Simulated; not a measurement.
# Pr5Nd, a composed functional: a self-consistent calculation at fixed positions

Program: an electronic-structure code (development build), plane waves with its own PAW datasets. The cell is a known structure type with other elements put in, at an estimated volume. It was generated, and needn't be a real material.

## Input

Lengths are in Å, energies in eV and positions fractional. Keys for the starting density, mixing and convergence are left out.

```yaml
crystal:
  lattice:
    - [3.133045, 5.426588, 0.0]
    - [-3.133045, 5.426588, 0.0]
    - [0.0, 0.0, 5.223886]
  atoms:
    - { symbol: Pr, position: [0.5, 0.5, 0.5], spin: 2.0 }
    - { symbol: Pr, position: [0.5, 0.0, 0.5], spin: 2.0 }
    - { symbol: Pr, position: [0.0, 0.5, 0.5], spin: 2.0 }
    - { symbol: Nd, position: [0.0, 0.0, 0.0], spin: 3.0 }
    - { symbol: Pr, position: [0.3333, 0.3334, 0.0], spin: 2.0 }
    - { symbol: Pr, position: [0.6666, 0.6667, 0.0], spin: 2.0 }
kpoints:
  mp_grid: { grid: [4, 4, 4], shift: [0.0, 0.0, 0.5] }
magnetization:
  spin_polarized: true
scf:
  occupations: { method: fermi_dirac }
hamiltonian:
  pseudopotentials: { kind: paw }
  xc: { exchange: pbe, correlation: pbe }
basis:
  ecutwfc: 420
```

## Result

- Free energy: -42002.5233 eV per cell, -7000.4205 eV per atom (its zero depends on the PAW datasets)
- Energy extrapolated to zero smearing: -42001.9628 eV per cell
- Valence electrons: 79
- k-points at the start of the run: 32 (the crystal's symmetry wasn't imposed)
- Spin: collinear
- Total spin moment of the cell: about 16.8 μB

Electrons near each atom are the smooth valence density's integral over a sphere (radii in Å: Pr 1.40, Nd 1.40). The spheres may overlap, only waves up to 11 Å⁻¹ are summed, and the values aren't ionic charges. The spin moments are the program's own, from other spheres that don't overlap.

| Atom | Electrons | Spin moment, μB |
|---|---|---|
| Pr 1 | 10.78 | 2.30 |
| Pr 2 | 10.78 | 2.30 |
| Pr 3 | 10.78 | 2.30 |
| Nd 4 | 11.52 | 3.52 |
| Pr 5 | 10.74 | 2.24 |
| Pr 6 | 10.74 | 2.24 |

Long-wave Fourier components of the smooth valence density, as its integral over the cell times exp(-iG·r), in electrons:

| h k l | d, Å | Re | Im |
|---|---|---|---|
| 0 1 0 | 5.427 | -8.91 | 0.00 |
| 1 0 0 | 5.427 | -8.91 | 0.00 |
| 1 1 0 | 5.427 | -8.90 | 0.00 |
| 0 0 1 | 5.224 | 0.89 | 0.00 |
| 0 1 1 | 3.764 | 8.39 | 0.00 |
| 0 1 -1 | 3.764 | 8.39 | 0.00 |
| 1 0 1 | 3.764 | 8.39 | 0.00 |
| 1 0 -1 | 3.764 | 8.39 | 0.00 |
| 1 1 1 | 3.764 | 8.39 | 0.00 |
| 1 1 -1 | 3.764 | 8.40 | 0.00 |
| 1 -1 0 | 3.133 | 13.1 | 0.01 |
| 1 2 0 | 3.133 | 13.1 | 0.00 |
| 2 1 0 | 3.133 | 13.1 | 0.00 |
| 0 2 0 | 2.713 | 15.3 | 0.00 |

A later search on this cell and these settings reached a state 1.6 meV per atom lower, so the state above isn't the ground state. An open f shell has many self-consistent states, and a run often ends in a higher one.
